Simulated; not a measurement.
# Ag3VBr4, PBE: a self-consistent calculation at fixed positions

Program: an electronic-structure code (development build), plane waves with its own PAW datasets. The cell is a known structure type with other elements put in, at an estimated volume. It was generated, and needn't be a real material.

## Input

Lengths are in Å, energies in eV and positions fractional. Keys for the starting density, mixing and convergence are left out.

```yaml
crystal:
  lattice:
    - [0.0, 6.161136, 0.0]
    - [6.161136, 0.0, 0.0]
    - [3.080568, 3.080568, -6.017671]
  atoms:
    - { symbol: Ag, position: [0.5, 0.5, 0.0] }
    - { symbol: V, position: [0.0, 0.0, 0.0] }
    - { symbol: Ag, position: [0.25, 0.75, 0.5] }
    - { symbol: Ag, position: [0.75, 0.25, 0.5] }
    - { symbol: Br, position: [0.0989, 0.7005, 0.2006] }
    - { symbol: Br, position: [0.2995, 0.2995, 0.7994] }
    - { symbol: Br, position: [0.7005, 0.0989, 0.2006] }
    - { symbol: Br, position: [0.9011, 0.9011, 0.7994] }
kpoints:
  mp_grid: { grid: [4, 4, 3], shift: [0.0, 0.0, 0.0] }
magnetization:
  spin_polarized: false
scf:
  occupations: { method: fermi_dirac }
  lower_state_search: "off"
hamiltonian:
  pseudopotentials: { kind: paw }
  xc: pbe
basis:
  ecutwfc: 420
```

## Result

- Free energy: -36814.5868 eV per cell, -4601.8234 eV per atom (its zero depends on the PAW datasets)
- Energy extrapolated to zero smearing: -36814.4933 eV per cell
- Valence electrons: 98
- k-points at the start of the run: 17
- Spin: not polarised

Electrons near each atom are the smooth valence density's integral over a sphere (radii in Å: Ag 1.40, V 1.40, Br 1.40). The spheres may overlap, only waves up to 11 Å⁻¹ are summed, and the values aren't ionic charges.

| Atom | Electrons |
|---|---|
| Ag 1 | 17.87 |
| V 2 | 13.56 |
| Ag 3 | 17.88 |
| Ag 4 | 17.88 |
| Br 5 | 6.31 |
| Br 6 | 6.31 |
| Br 7 | 6.31 |
| Br 8 | 6.31 |

Long-wave Fourier components of the smooth valence density, as its integral over the cell times exp(-iG·r), in electrons:

| h k l | d, Å | Re | Im |
|---|---|---|---|
| 0 0 1 | 6.018 | 1.26 | 0.00 |
| 0 1 0 | 5.484 | -0.06 | 0.00 |
| 0 1 1 | 5.484 | -0.06 | 0.00 |
| 1 0 0 | 5.484 | -0.06 | 0.00 |
| 1 0 1 | 5.484 | -0.06 | 0.00 |
| 1 1 1 | 4.357 | -3.34 | 0.00 |
| 1 -1 0 | 4.357 | -3.34 | 0.00 |
| 1 1 0 | 3.529 | 51.8 | 12.5 |
| 1 1 2 | 3.529 | 51.8 | -12.5 |
| 1 -1 1 | 3.529 | 51.8 | 12.5 |
| 1 -1 -1 | 3.529 | 51.8 | -12.5 |
| 0 1 2 | 3.362 | -5.91 | 0.00 |
| 0 1 -1 | 3.362 | -5.91 | 0.00 |
| 1 0 2 | 3.362 | -5.91 | 0.00 |

This state isn't known to be the ground state.
